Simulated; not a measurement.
# SiTiO3, PBEsol +U: a self-consistent calculation at fixed positions

Program: an electronic-structure code (development build), plane waves with its own PAW datasets. The cell is a known structure type with other elements put in, then strained and with its atoms displaced. It was generated, and needn't be a real material.

## Input

Lengths are in Å, energies in eV and positions fractional. Keys for the starting density, mixing and convergence are left out.

```yaml
crystal:
  lattice:
    - [3.661139, -0.108727, -0.071394]
    - [-0.108727, 3.589539, -0.100857]
    - [-0.071394, -0.100857, 3.879303]
  atoms:
    - { symbol: Si, position: [0.008741, 0.001935, 0.986131] }
    - { symbol: Ti, position: [0.503302, 0.485123, 0.505189] }
    - { symbol: O, position: [0.996315, 0.4945, 0.521081] }
    - { symbol: O, position: [0.508815, 0.991195, 0.496408] }
    - { symbol: O, position: [0.500426, 0.480829, 0.00961] }
kpoints:
  mp_grid: { grid: [5, 5, 5], shift: [0.5, 0.0, 0.0] }
magnetization:
  spin_polarized: true
scf:
  occupations: { method: fermi_dirac, width: 0.0133 }
hamiltonian:
  pseudopotentials: { kind: paw }
  xc: pbesol
  hubbard:
    projectors: all-electron-ortho-atomic
    sites: [{ species: Ti, l: d, u_eff: 5.85 }]
    double_counting: amf
basis:
  ecutwfc: 420
```

## Result

- Free energy: -4779.1188 eV per cell, -955.8238 eV per atom (its zero depends on the PAW datasets)
- Energy extrapolated to zero smearing: -4779.1188 eV per cell
- Valence electrons: 34
- k-points at the start of the run: 63
- Spin: collinear, with every site's spin moment under 0.01 μB

Electrons near each atom are the smooth valence density's integral over a sphere (radii in Å: Si 1.40, Ti 1.40, O 0.95). The spheres may overlap, only waves up to 11 Å⁻¹ are summed, and the values aren't ionic charges.

| Atom | Electrons |
|---|---|
| Si 1 | 2.57 |
| Ti 2 | 13.24 |
| O 3 | 5.79 |
| O 4 | 5.83 |
| O 5 | 5.69 |

Eigenvalues of the Hubbard occupation matrices (spin up; spin down):

- Ti 2 3d: 0.17 0.18 0.20 0.31 0.34; 0.17 0.18 0.20 0.31 0.34

Long-wave Fourier components of the smooth valence density, as its integral over the cell times exp(-iG·r), in electrons:

| h k l | d, Å | Re | Im |
|---|---|---|---|
| 0 0 1 | 3.873 | -12.0 | 0.65 |
| 1 0 0 | 3.654 | -11.7 | 0.50 |
| 0 1 0 | 3.581 | -11.6 | -1.26 |
| 1 0 -1 | 2.713 | 3.15 | -1.22 |
| 0 1 -1 | 2.705 | 3.03 | 0.60 |
| 1 -1 0 | 2.640 | 2.87 | -0.78 |
| 1 0 1 | 2.606 | 2.95 | 0.23 |
| 0 1 1 | 2.559 | 2.82 | -0.53 |
| 1 1 0 | 2.482 | 2.61 | 0.67 |
| 1 -1 1 | 2.193 | 5.03 | -0.62 |
| 1 -1 -1 | 2.169 | 4.94 | 0.18 |
| 1 1 -1 | 2.156 | 4.85 | 0.60 |
| 1 1 1 | 2.030 | 4.43 | -0.18 |
| 0 0 2 | 1.936 | 13.2 | -1.30 |

This state isn't known to be the ground state.
